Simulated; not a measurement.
# Sr2Co2S4, r2SCAN: a self-consistent calculation at fixed positions

Program: an electronic-structure code (development build), plane waves with its own PAW datasets. The cell is a known structure type with other elements put in, then strained and with its atoms displaced. It was generated, and needn't be a real material.

## Input

Lengths are in Å, energies in eV and positions fractional. Keys for the starting density, mixing and convergence are left out.

```yaml
crystal:
  lattice:
    - [4.312262, -0.00489, 0.02032]
    - [-0.00489, 4.294813, -0.037178]
    - [0.039778, -0.072777, 8.54043]
  atoms:
    - { symbol: Sr, position: [0.23947, 0.245568, 0.710328] }
    - { symbol: Sr, position: [0.744755, 0.726099, 0.300576] }
    - { symbol: Co, position: [0.238621, 0.248177, 0.079991] }
    - { symbol: Co, position: [0.731255, 0.787686, 0.908184] }
    - { symbol: S, position: [0.241103, 0.253823, 0.343037] }
    - { symbol: S, position: [0.800712, 0.781448, 0.654035] }
    - { symbol: S, position: [0.726896, 0.230987, 0.995958] }
    - { symbol: S, position: [0.248494, 0.715434, 0.005434] }
kpoints:
  mp_grid: { grid: [4, 4, 2], shift: [0.0, 0.5, 0.0] }
magnetization:
  spin_polarized: false
scf:
  occupations: { method: cold, width: 0.2751 }
  lower_state_search: "off"
hamiltonian:
  pseudopotentials: { kind: paw }
  xc: r2scan
total_charge: 1
basis:
  ecutwfc: 500
```

## Result

- Free energy: -21015.3311 eV per cell, -2626.9164 eV per atom (its zero depends on the PAW datasets)
- Energy extrapolated to zero smearing: -21015.3511 eV per cell
- Valence electrons: 77
- k-points at the start of the run: 16
- Spin: not polarised

Electrons near each atom are the smooth valence density's integral over a sphere (radii in Å: Sr 1.40, Co 1.39, S 1.32). The spheres may overlap, only waves up to 11 Å⁻¹ are summed, and the values aren't ionic charges.

| Atom | Electrons |
|---|---|
| Sr 1 | 7.99 |
| Sr 2 | 7.96 |
| Co 3 | 17.12 |
| Co 4 | 17.14 |
| S 5 | 5.32 |
| S 6 | 5.37 |
| S 7 | 5.65 |
| S 8 | 5.54 |

Long-wave Fourier components of the smooth valence density, as its integral over the cell times exp(-iG·r), in electrons:

| h k l | d, Å | Re | Im |
|---|---|---|---|
| 0 0 1 | 8.539 | 27.6 | 1.10 |
| 1 0 0 | 4.312 | 0.53 | -0.32 |
| 0 1 0 | 4.294 | 3.11 | -0.61 |
| 0 0 2 | 4.270 | 7.56 | 1.65 |
| 1 0 1 | 3.864 | -11.0 | -0.99 |
| 0 1 -1 | 3.863 | 11.2 | -4.78 |
| 1 0 -1 | 3.835 | 7.35 | -0.93 |
| 0 1 1 | 3.810 | -6.33 | 2.14 |
| 0 1 -2 | 3.054 | 22.9 | -2.98 |
| 1 0 2 | 3.048 | -23.6 | -4.27 |
| 1 -1 0 | 3.046 | 33.9 | 5.25 |
| 1 1 0 | 3.039 | -34.3 | 1.80 |
| 1 0 -2 | 3.020 | 21.5 | 1.84 |
| 0 1 2 | 3.002 | -20.2 | 0.29 |

This state isn't known to be the ground state.
